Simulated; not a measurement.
# B2Na2P4H4, PBE: a self-consistent calculation at fixed positions

Program: an electronic-structure code (development build), plane waves with its own PAW datasets. The cell is a known structure type with other elements put in, then strained and with its atoms displaced. It was generated, and needn't be a real material.

## Input

Lengths are in Å, energies in eV and positions fractional. Keys for the starting density, mixing and convergence are left out.

```yaml
crystal:
  lattice:
    - [0.005304, 4.132007, 0.022038]
    - [5.198677, -2.059345, -0.003176]
    - [-0.063111, 2.020251, -8.584976]
  atoms:
    - { symbol: B, position: [0.504134, 0.999883, 0.002948] }
    - { symbol: Na, position: [0.303416, 0.467877, 0.868295] }
    - { symbol: Na, position: [0.699222, 0.534524, 0.134844] }
    - { symbol: P, position: [0.460902, 0.301586, 0.374779] }
    - { symbol: P, position: [0.53349, 0.687937, 0.631855] }
    - { symbol: H, position: [0.019433, 0.857228, 0.821568] }
    - { symbol: H, position: [0.979189, 0.135152, 0.18265] }
    - { symbol: B, position: [0.491236, 0.499571, 0.495394] }
    - { symbol: P, position: [0.328489, 0.753002, 0.087872] }
    - { symbol: P, position: [0.66887, 0.239319, 0.907439] }
    - { symbol: H, position: [0.166563, 0.760171, 0.40965] }
    - { symbol: H, position: [0.825058, 0.234808, 0.58981] }
kpoints:
  mp_grid: { grid: [5, 4, 2], shift: [0.0, 0.0, 0.0] }
magnetization:
  spin_polarized: false
scf:
  occupations: { method: fermi_dirac }
  lower_state_search: "off"
hamiltonian:
  pseudopotentials: { kind: paw }
  xc: pbe
basis:
  ecutwfc: 420
```

## Result

- Free energy: -6349.3366 eV per cell, -529.1114 eV per atom (its zero depends on the PAW datasets)
- Energy extrapolated to zero smearing: -6349.2418 eV per cell
- Valence electrons: 48
- k-points at the start of the run: 22
- Spin: not polarised

Electrons near each atom are the smooth valence density's integral over a sphere (radii in Å: B 1.15, Na 1.40, P 1.39, H 0.66). The spheres may overlap, only waves up to 11 Å⁻¹ are summed, and the values aren't ionic charges.

| Atom | Electrons |
|---|---|
| B 1 | 4.03 |
| Na 2 | 8.84 |
| Na 3 | 8.78 |
| P 4 | 4.90 |
| P 5 | 4.78 |
| H 6 | 0.45 |
| H 7 | 0.44 |
| B 8 | 4.07 |
| P 9 | 5.13 |
| P 10 | 5.08 |
| H 11 | 0.42 |
| H 12 | 0.42 |

Long-wave Fourier components of the smooth valence density, as its integral over the cell times exp(-iG·r), in electrons:

| h k l | d, Å | Re | Im |
|---|---|---|---|
| 0 0 1 | 8.595 | 12.0 | -0.02 |
| 0 1 0 | 5.201 | -16.3 | 0.06 |
| 0 1 -1 | 4.468 | -4.77 | 0.30 |
| 0 1 1 | 4.432 | -2.35 | 0.30 |
| 0 0 2 | 4.298 | 4.67 | 0.22 |
| 1 0 0 | 3.761 | -13.9 | -0.13 |
| 1 -1 0 | 3.750 | 5.09 | 0.14 |
| 1 0 1 | 3.740 | 4.59 | -0.03 |
| 1 -1 1 | 3.739 | -13.8 | 0.14 |
| 0 1 -2 | 3.328 | -7.82 | -0.10 |
| 0 1 2 | 3.298 | 9.63 | -0.15 |
| 1 0 -1 | 3.212 | -8.39 | 0.16 |
| 1 -1 -1 | 3.198 | 7.37 | 0.25 |
| 1 -1 2 | 3.179 | -8.51 | 0.34 |

This state isn't known to be the ground state.
